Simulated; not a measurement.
# Zn4Ce4, PBE: a self-consistent calculation at fixed positions

Program: an electronic-structure code (development build), plane waves with its own PAW datasets. The cell is strained, with displaced atoms. It was generated, and needn't be a real material.

## Input

Lengths are in Å, energies in eV and positions fractional. Keys for the starting density, mixing and convergence are left out.

```yaml
crystal:
  lattice:
    - [3.707316, 3.699179, -3.769161]
    - [-3.774455, 3.665296, 3.66814]
    - [3.729866, -0.08408, 3.707631]
  atoms:
    - { symbol: Zn, position: [0.251029, 0.269887, 0.554052] }
    - { symbol: Zn, position: [0.720629, 0.732221, 0.491553] }
    - { symbol: Zn, position: [0.523739, 0.001857, 0.970373] }
    - { symbol: Zn, position: [0.991375, 0.519752, 0.033088] }
    - { symbol: Ce, position: [0.016125, 0.965571, 0.993443] }
    - { symbol: Ce, position: [0.465061, 0.460056, 0.986243] }
    - { symbol: Ce, position: [0.763275, 0.274205, 0.52603] }
    - { symbol: Ce, position: [0.229306, 0.733027, 0.544791] }
kpoints:
  mp_grid: { grid: [3, 3, 4], shift: [0.5, 0.0, 0.5] }
magnetization:
  spin_polarized: true
scf:
  occupations: { method: fermi_dirac }
hamiltonian:
  pseudopotentials: { kind: paw }
  xc: pbe
basis:
  ecutwfc: 420
```

## Result

- Free energy: -39579.4781 eV per cell, -4947.4348 eV per atom (its zero depends on the PAW datasets)
- Energy extrapolated to zero smearing: -39579.0301 eV per cell
- Valence electrons: 96
- k-points at the start of the run: 18
- Spin: collinear
- Total spin moment of the cell: about 3.8 μB

Electrons near each atom are the smooth valence density's integral over a sphere (radii in Å: Zn 1.40, Ce 1.40). The spheres may overlap, only waves up to 11 Å⁻¹ are summed, and the values aren't ionic charges. The spin moments are the program's own, from other spheres that don't overlap.

| Atom | Electrons | Spin moment, μB |
|---|---|---|
| Zn 1 | 11.31 | 0.01 |
| Zn 2 | 11.16 | 0.01 |
| Zn 3 | 11.19 | 0.01 |
| Zn 4 | 11.28 | 0.01 |
| Ce 5 | 9.34 | 0.79 |
| Ce 6 | 9.39 | 0.71 |
| Ce 7 | 9.34 | 0.81 |
| Ce 8 | 9.39 | 0.76 |

Long-wave Fourier components of the smooth valence density, as its integral over the cell times exp(-iG·r), in electrons:

| h k l | d, Å | Re | Im |
|---|---|---|---|
| 1 0 0 | 6.056 | 0.20 | -0.91 |
| 0 1 0 | 6.018 | -4.82 | 0.99 |
| 1 -1 0 | 5.274 | -0.26 | -2.15 |
| 0 0 1 | 5.257 | 0.63 | 7.64 |
| 0 1 -1 | 4.019 | 0.83 | -2.34 |
| 1 0 -1 | 4.016 | -3.92 | 2.85 |
| 1 0 1 | 3.925 | 5.13 | -4.41 |
| 0 1 1 | 3.902 | 7.34 | 3.18 |
| 1 -1 1 | 3.735 | -13.0 | -2.85 |
| 1 -1 -1 | 3.712 | -11.7 | -4.57 |
| 1 1 0 | 3.681 | -13.5 | 4.19 |
| 2 -1 0 | 3.181 | -2.55 | -7.74 |
| 1 -2 0 | 3.165 | -1.80 | 2.39 |
| 1 1 -1 | 3.062 | 0.46 | 5.71 |

This state isn't known to be the ground state. An open f shell has many self-consistent states, and a run often ends in a higher one.
